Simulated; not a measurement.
# Eu8In4, r2SCAN: a self-consistent calculation at fixed positions

Program: an electronic-structure code (development build), plane waves with its own PAW datasets. The cell is strained, with displaced atoms. It was generated, and needn't be a real material.

## Input

Lengths are in Å, energies in eV and positions fractional. Keys for the starting density, mixing and convergence are left out.

```yaml
crystal:
  lattice:
    - [7.502494, 0.191418, 0.106211]
    - [0.143287, 5.605152, 0.0902]
    - [0.147026, 0.166805, 9.992952]
  atoms:
    - { symbol: Eu, position: [0.196375, 0.259503, 0.067024] }
    - { symbol: Eu, position: [0.317794, 0.751389, 0.563089] }
    - { symbol: Eu, position: [0.677212, 0.252556, 0.430299] }
    - { symbol: Eu, position: [0.819418, 0.749179, 0.934165] }
    - { symbol: In, position: [0.217029, 0.260979, 0.388804] }
    - { symbol: In, position: [0.27756, 0.751436, 0.889856] }
    - { symbol: In, position: [0.721618, 0.253424, 0.108954] }
    - { symbol: In, position: [0.771452, 0.752393, 0.600063] }
    - { symbol: Eu, position: [0.021989, 0.253772, 0.704924] }
    - { symbol: Eu, position: [0.461136, 0.748664, 0.201125] }
    - { symbol: Eu, position: [0.527813, 0.237914, 0.800795] }
    - { symbol: Eu, position: [0.977707, 0.738017, 0.298596] }
kpoints:
  mp_grid: { grid: [3, 3, 2], shift: [0.0, 0.0, 0.5] }
magnetization:
  spin_polarized: false
scf:
  occupations: { method: fermi_dirac }
  lower_state_search: standard
hamiltonian:
  pseudopotentials: { kind: paw }
  xc: r2scan
basis:
  ecutwfc: 500
```

## Result

- Free energy: -92634.0350 eV per cell, -7719.5029 eV per atom (its zero depends on the PAW datasets)
- Energy extrapolated to zero smearing: -92633.4916 eV per cell
- Valence electrons: 188
- k-points at the start of the run: 9
- Spin: not polarised

Electrons near each atom are the smooth valence density's integral over a sphere (radii in Å: Eu 1.40, In 1.40). The spheres may overlap, only waves up to 11 Å⁻¹ are summed, and the values aren't ionic charges.

| Atom | Electrons |
|---|---|
| Eu 1 | 14.67 |
| Eu 2 | 14.66 |
| Eu 3 | 14.66 |
| Eu 4 | 14.66 |
| In 5 | 11.50 |
| In 6 | 11.49 |
| In 7 | 11.48 |
| In 8 | 11.49 |
| Eu 9 | 14.64 |
| Eu 10 | 14.65 |
| Eu 11 | 14.65 |
| Eu 12 | 14.65 |

Long-wave Fourier components of the smooth valence density, as its integral over the cell times exp(-iG·r), in electrons:

| h k l | d, Å | Re | Im |
|---|---|---|---|
| 0 0 1 | 9.986 | 0.21 | -1.29 |
| 1 0 0 | 7.493 | -1.27 | -1.64 |
| 1 0 1 | 6.074 | -3.58 | -0.66 |
| 1 0 -1 | 5.915 | -0.20 | -1.17 |
| 0 1 0 | 5.598 | -2.18 | 0.05 |
| 0 0 2 | 4.993 | 1.22 | 1.74 |
| 0 1 1 | 4.950 | 3.06 | 1.81 |
| 0 1 -1 | 4.818 | -2.43 | -3.96 |
| 1 1 0 | 4.597 | -1.19 | 2.00 |
| 1 -1 0 | 4.380 | -3.64 | 0.03 |
| 1 1 1 | 4.245 | -7.15 | 0.67 |
| 1 0 2 | 4.209 | -1.97 | 2.34 |
| 1 1 -1 | 4.109 | -9.56 | 1.96 |
| 1 0 -2 | 4.103 | -1.00 | 0.11 |

This state isn't known to be the ground state.
